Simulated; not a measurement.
# As4Pa2, PBE with spin-orbit coupling: a self-consistent calculation at fixed positions

Program: an electronic-structure code (development build), plane waves with its own PAW datasets. The cell is strained, with displaced atoms. It was generated, and needn't be a real material.

## Input

Lengths are in Å, energies in eV and positions fractional. Keys for the starting density, mixing and convergence are left out.

```yaml
crystal:
  lattice:
    - [3.997893, 0.00999, -0.006939]
    - [0.00999, 4.038652, 0.006869]
    - [-0.014212, 0.014068, 8.256203]
  atoms:
    - { symbol: As, position: [0.016608, 0.505968, 0.313792] }
    - { symbol: As, position: [0.478271, 0.06921, 0.687812] }
    - { symbol: As, position: [0.986315, 0.028018, 0.011305] }
    - { symbol: As, position: [0.49513, 0.510113, 0.004569] }
    - { symbol: Pa, position: [0.978944, 0.495625, 0.753965] }
    - { symbol: Pa, position: [0.477163, 0.006381, 0.286535] }
kpoints:
  mp_grid: { grid: [5, 5, 2], shift: [0.5, 0.0, 0.5] }
magnetization:
  noncollinear: true
  spin_orbit: true
scf:
  occupations: { method: fermi_dirac, width: 0.0101 }
hamiltonian:
  pseudopotentials: { kind: paw_fr }
  xc: pbe
basis:
  ecutwfc: 420
```

## Result

- Free energy: -46882.7910 eV per cell, -7813.7985 eV per atom (its zero depends on the PAW datasets)
- Energy extrapolated to zero smearing: -46882.7900 eV per cell
- Valence electrons: 86
- k-points at the start of the run: 25
- Spin: spinor wavefunctions, with every site's spin moment under 0.01 μB

Electrons near each atom are the smooth valence density's integral over a sphere (radii in Å: As 1.40, Pa 1.40). The spheres may overlap, only waves up to 11 Å⁻¹ are summed, and the values aren't ionic charges.

| Atom | Electrons |
|---|---|
| As 1 | 14.31 |
| As 2 | 14.31 |
| As 3 | 14.16 |
| As 4 | 14.16 |
| Pa 5 | 9.79 |
| Pa 6 | 9.71 |

Long-wave Fourier components of the smooth valence density, as its integral over the cell times exp(-iG·r), in electrons:

| h k l | d, Å | Re | Im |
|---|---|---|---|
| 0 0 1 | 8.256 | 15.0 | -1.06 |
| 0 0 2 | 4.128 | -7.09 | 1.47 |
| 0 1 0 | 4.039 | -1.28 | -6.41 |
| 1 0 0 | 3.998 | 0.04 | -2.30 |
| 0 1 1 | 3.633 | 3.41 | 7.50 |
| 0 1 -1 | 3.623 | -5.92 | -6.56 |
| 1 0 -1 | 3.603 | 2.71 | 10.8 |
| 1 0 1 | 3.593 | 0.05 | -7.05 |
| 0 1 2 | 2.892 | -2.62 | -10.7 |
| 0 1 -2 | 2.882 | 4.02 | 14.6 |
| 1 0 -2 | 2.877 | -0.53 | -9.34 |
| 1 0 2 | 2.867 | -0.27 | 13.7 |
| 1 1 0 | 2.848 | -7.82 | 1.91 |
| 1 -1 0 | 2.834 | -7.00 | -2.36 |

This state isn't known to be the ground state.
